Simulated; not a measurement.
# Ba2Ti2O6, r2SCAN: a self-consistent calculation at fixed positions

Program: an electronic-structure code (development build), plane waves with its own PAW datasets. The cell matches entry 1507756 of the Crystallography Open Database, at 1.006 times its volume per atom.

## Input

Lengths are in Å, energies in eV and positions fractional. Keys for the starting density, mixing and convergence are left out.

```yaml
crystal:
  lattice:
    - [4.00857693, 4.00857693, 0.0]
    - [0.0, 4.00857693, 4.02571403]
    - [4.00857693, 0.0, 4.02571403]
  atoms:
    - { symbol: Ba, position: [0.0, 0.0, 0.0] }
    - { symbol: Ba, position: [0.5, 0.5, 0.5] }
    - { symbol: Ti, position: [0.259, 0.241, 0.241] }
    - { symbol: Ti, position: [0.759, 0.741, 0.741] }
    - { symbol: O, position: [0.492, 0.008, 0.008] }
    - { symbol: O, position: [0.992, 0.508, 0.508] }
    - { symbol: O, position: [0.4925, 0.5075, 0.0075] }
    - { symbol: O, position: [0.9925, 0.0075, 0.5075] }
    - { symbol: O, position: [0.4925, 0.0075, 0.5075] }
    - { symbol: O, position: [0.9925, 0.5075, 0.0075] }
kpoints:
  mp_grid: { grid: [4, 4, 4], shift: [0.0, 0.5, 0.5] }
magnetization:
  spin_polarized: true
scf:
  occupations: { method: cold, width: 0.0441 }
hamiltonian:
  pseudopotentials: { kind: paw }
  xc: r2scan
basis:
  ecutwfc: 500
```

## Result

- Free energy: -20367.6076 eV per cell, -2036.7608 eV per atom (its zero depends on the PAW datasets)
- Energy extrapolated to zero smearing: -20367.6076 eV per cell
- Valence electrons: 80
- k-points at the start of the run: 11
- Spin: collinear, with every site's spin moment under 0.01 μB

Electrons near each atom are the smooth valence density's integral over a sphere (radii in Å: Ba 1.40, Ti 1.40, O 0.95). The spheres may overlap, only waves up to 11 Å⁻¹ are summed, and the values aren't ionic charges.

| Atom | Electrons |
|---|---|
| Ba 1 | 7.44 |
| Ba 2 | 7.44 |
| Ti 3 | 11.66 |
| Ti 4 | 11.66 |
| O 5 | 5.75 |
| O 6 | 5.75 |
| O 7 | 5.74 |
| O 8 | 5.74 |
| O 9 | 5.74 |
| O 10 | 5.74 |

Long-wave Fourier components of the smooth valence density, as its integral over the cell times exp(-iG·r), in electrons:

| h k l | d, Å | Re | Im |
|---|---|---|---|
| 0 1 1 | 4.026 | -16.9 | -1.07 |
| 1 0 1 | 4.009 | -17.0 | 0.00 |
| 1 1 0 | 4.009 | -17.0 | 0.00 |
| 1 0 -1 | 2.841 | 11.0 | -2.48 |
| 1 1 2 | 2.841 | 11.0 | 2.48 |
| 1 2 1 | 2.841 | 11.0 | 2.48 |
| 1 -1 0 | 2.841 | 11.0 | -2.48 |
| 0 1 -1 | 2.834 | 11.0 | 0.00 |
| 2 1 1 | 2.834 | 11.0 | 0.00 |
| 0 0 2 | 2.318 | 14.3 | -3.44 |
| 0 2 0 | 2.318 | 14.3 | -3.44 |
| 2 0 0 | 2.318 | 14.3 | 3.44 |
| 2 2 2 | 2.318 | 14.3 | -3.44 |
| 0 2 2 | 2.013 | 29.4 | -1.45 |

This state isn't known to be the ground state.
